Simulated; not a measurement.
# Cs2Gd2Zn2Se6, PBE: a self-consistent calculation at fixed positions

Program: an electronic-structure code (development build), plane waves with its own PAW datasets. The cell is disordered. It was generated, and needn't be a real material.

## Input

Lengths are in Å, energies in eV and positions fractional. Keys for the starting density, mixing and convergence are left out.

```yaml
crystal:
  lattice:
    - [6.772085, -0.503774, -0.951355]
    - [-0.980104, 8.296013, -0.513526]
    - [-0.677411, -0.206952, 7.272837]
  atoms:
    - { symbol: Cs, position: [0.739825, 0.695314, 0.597549] }
    - { symbol: Cs, position: [0.155281, 0.138037, 0.667846] }
    - { symbol: Gd, position: [0.454902, 0.999795, 0.302898] }
    - { symbol: Gd, position: [0.157028, 0.504519, 0.357391] }
    - { symbol: Zn, position: [0.004551, 2.0e-05, 0.064689] }
    - { symbol: Zn, position: [0.551372, 0.369477, 0.240289] }
    - { symbol: Se, position: [0.860437, 0.684039, 0.087773] }
    - { symbol: Se, position: [0.844436, 0.267349, 0.012009] }
    - { symbol: Se, position: [0.56019, 0.439859, 0.890609] }
    - { symbol: Se, position: [0.472193, 0.65531, 0.125354] }
    - { symbol: Se, position: [0.702841, 0.278437, 0.63519] }
    - { symbol: Se, position: [0.162079, 0.544744, 0.818703] }
kpoints:
  mp_grid: { grid: [3, 3, 3], shift: [0.5, 0.5, 0.5] }
magnetization:
  spin_polarized: false
scf:
  occupations: { method: fermi_dirac }
  lower_state_search: "off"
hamiltonian:
  pseudopotentials: { kind: paw }
  xc: pbe
basis:
  ecutwfc: 420
```

## Result

- Free energy: -69446.6687 eV per cell, -5787.2224 eV per atom (its zero depends on the PAW datasets)
- Energy extrapolated to zero smearing: -69445.6603 eV per cell
- Valence electrons: 174
- k-points at the start of the run: 14
- Spin: not polarised

Electrons near each atom are the smooth valence density's integral over a sphere (radii in Å: Cs 1.40, Gd 1.40, Zn 1.40, Se 1.40). The spheres may overlap, only waves up to 11 Å⁻¹ are summed, and the values aren't ionic charges.

| Atom | Electrons |
|---|---|
| Cs 1 | 6.69 |
| Cs 2 | 6.70 |
| Gd 3 | 15.80 |
| Gd 4 | 15.75 |
| Zn 5 | 11.01 |
| Zn 6 | 11.04 |
| Se 7 | 14.91 |
| Se 8 | 14.90 |
| Se 9 | 14.98 |
| Se 10 | 15.00 |
| Se 11 | 14.90 |
| Se 12 | 14.83 |

Long-wave Fourier components of the smooth valence density, as its integral over the cell times exp(-iG·r), in electrons:

| h k l | d, Å | Re | Im |
|---|---|---|---|
| 0 1 0 | 8.169 | -41.6 | -11.4 |
| 0 0 1 | 7.060 | 32.2 | -18.0 |
| 1 0 0 | 6.537 | -9.27 | 14.6 |
| 0 1 -1 | 5.704 | -30.3 | 20.1 |
| 1 -1 0 | 5.702 | -8.86 | -4.24 |
| 1 0 -1 | 5.523 | 16.0 | -0.04 |
| 0 1 1 | 5.040 | 4.80 | -2.03 |
| 1 -1 -1 | 4.743 | 18.1 | -0.02 |
| 1 1 0 | 4.662 | 21.8 | 5.13 |
| 1 1 -1 | 4.425 | 31.2 | -25.0 |
| 1 0 1 | 4.298 | 2.23 | 28.3 |
| 1 -1 1 | 4.182 | 21.8 | -0.21 |
| 0 2 0 | 4.084 | 12.2 | -11.1 |
| 1 -2 0 | 3.833 | 12.3 | -32.5 |

This state isn't known to be the ground state.
